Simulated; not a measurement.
# Li8Zn4As4, a composed functional: a self-consistent calculation at fixed positions

Program: an electronic-structure code (development build), plane waves with its own PAW datasets. The cell is a known structure type with other elements put in, then strained and with its atoms displaced. It was generated, and needn't be a real material.

## Input

Lengths are in Å, energies in eV and positions fractional. Keys for the starting density, mixing and convergence are left out.

```yaml
crystal:
  lattice:
    - [4.30431, 0.06157, -0.030223]
    - [-2.098834, 3.777393, 0.020902]
    - [-0.117048, 0.025898, 17.027099]
  atoms:
    - { symbol: Li, position: [0.338752, 0.684956, 0.042367] }
    - { symbol: Li, position: [0.661648, 0.326219, 0.955659] }
    - { symbol: Zn, position: [0.006436, 0.018947, 0.384709] }
    - { symbol: Zn, position: [0.0031, 0.978793, 0.610109] }
    - { symbol: Li, position: [0.343681, 0.669594, 0.544729] }
    - { symbol: Li, position: [0.654605, 0.315531, 0.458427] }
    - { symbol: Zn, position: [0.990273, 0.997212, 0.137786] }
    - { symbol: Zn, position: [0.006548, 0.986378, 0.866302] }
    - { symbol: As, position: [0.348987, 0.645089, 0.872532] }
    - { symbol: As, position: [0.681982, 0.334843, 0.127713] }
    - { symbol: Li, position: [0.319372, 0.658218, 0.71224] }
    - { symbol: Li, position: [0.689695, 0.349381, 0.297506] }
    - { symbol: Li, position: [0.312929, 0.643969, 0.209924] }
    - { symbol: Li, position: [0.666962, 0.314021, 0.791909] }
    - { symbol: As, position: [0.348504, 0.666886, 0.373972] }
    - { symbol: As, position: [0.674205, 0.327197, 0.62884] }
kpoints:
  mp_grid: { grid: [5, 5, 1], shift: [0.5, 0.0, 0.5] }
magnetization:
  spin_polarized: false
scf:
  occupations: { method: fermi_dirac }
  lower_state_search: "off"
hamiltonian:
  pseudopotentials: { kind: paw }
  xc: { exchange: r2scan, correlation: pbe }
basis:
  ecutwfc: 500
```

## Result

- Free energy: -34403.9189 eV per cell, -2150.2449 eV per atom (its zero depends on the PAW datasets)
- Energy extrapolated to zero smearing: -34403.8317 eV per cell
- Valence electrons: 132
- k-points at the start of the run: 13
- Spin: not polarised

Electrons near each atom are the smooth valence density's integral over a sphere (radii in Å: Li 1.40, Zn 1.40, As 1.40). The spheres may overlap, only waves up to 11 Å⁻¹ are summed, and the values aren't ionic charges.

| Atom | Electrons |
|---|---|
| Li 1 | 2.52 |
| Li 2 | 2.54 |
| Zn 3 | 11.27 |
| Zn 4 | 11.25 |
| Li 5 | 2.60 |
| Li 6 | 2.57 |
| Zn 7 | 11.28 |
| Zn 8 | 11.28 |
| As 9 | 14.19 |
| As 10 | 14.17 |
| Li 11 | 2.57 |
| Li 12 | 2.58 |
| Li 13 | 2.60 |
| Li 14 | 2.60 |
| As 15 | 14.22 |
| As 16 | 14.21 |

Long-wave Fourier components of the smooth valence density, as its integral over the cell times exp(-iG·r), in electrons:

| h k l | d, Å | Re | Im |
|---|---|---|---|
| 0 0 1 | 17.026 | -2.50 | -0.20 |
| 0 0 2 | 8.513 | -1.45 | 0.52 |
| 0 0 3 | 5.675 | -6.63 | 0.67 |
| 0 0 4 | 4.256 | -77.5 | 0.33 |
| 0 1 0 | 3.807 | 5.59 | -0.18 |
| 1 0 0 | 3.792 | 6.36 | 1.54 |
| 0 1 1 | 3.718 | -3.96 | -0.55 |
| 0 1 -1 | 3.713 | -1.92 | 0.80 |
| 1 0 -1 | 3.710 | -2.31 | 1.93 |
| 1 -1 0 | 3.701 | 7.59 | 1.32 |
| 1 0 1 | 3.693 | -0.72 | -0.49 |
| 1 -1 -1 | 3.627 | -3.12 | -0.05 |
| 1 -1 1 | 3.607 | 1.12 | 0.62 |
| 0 1 2 | 3.480 | -27.2 | -0.88 |

This state isn't known to be the ground state.
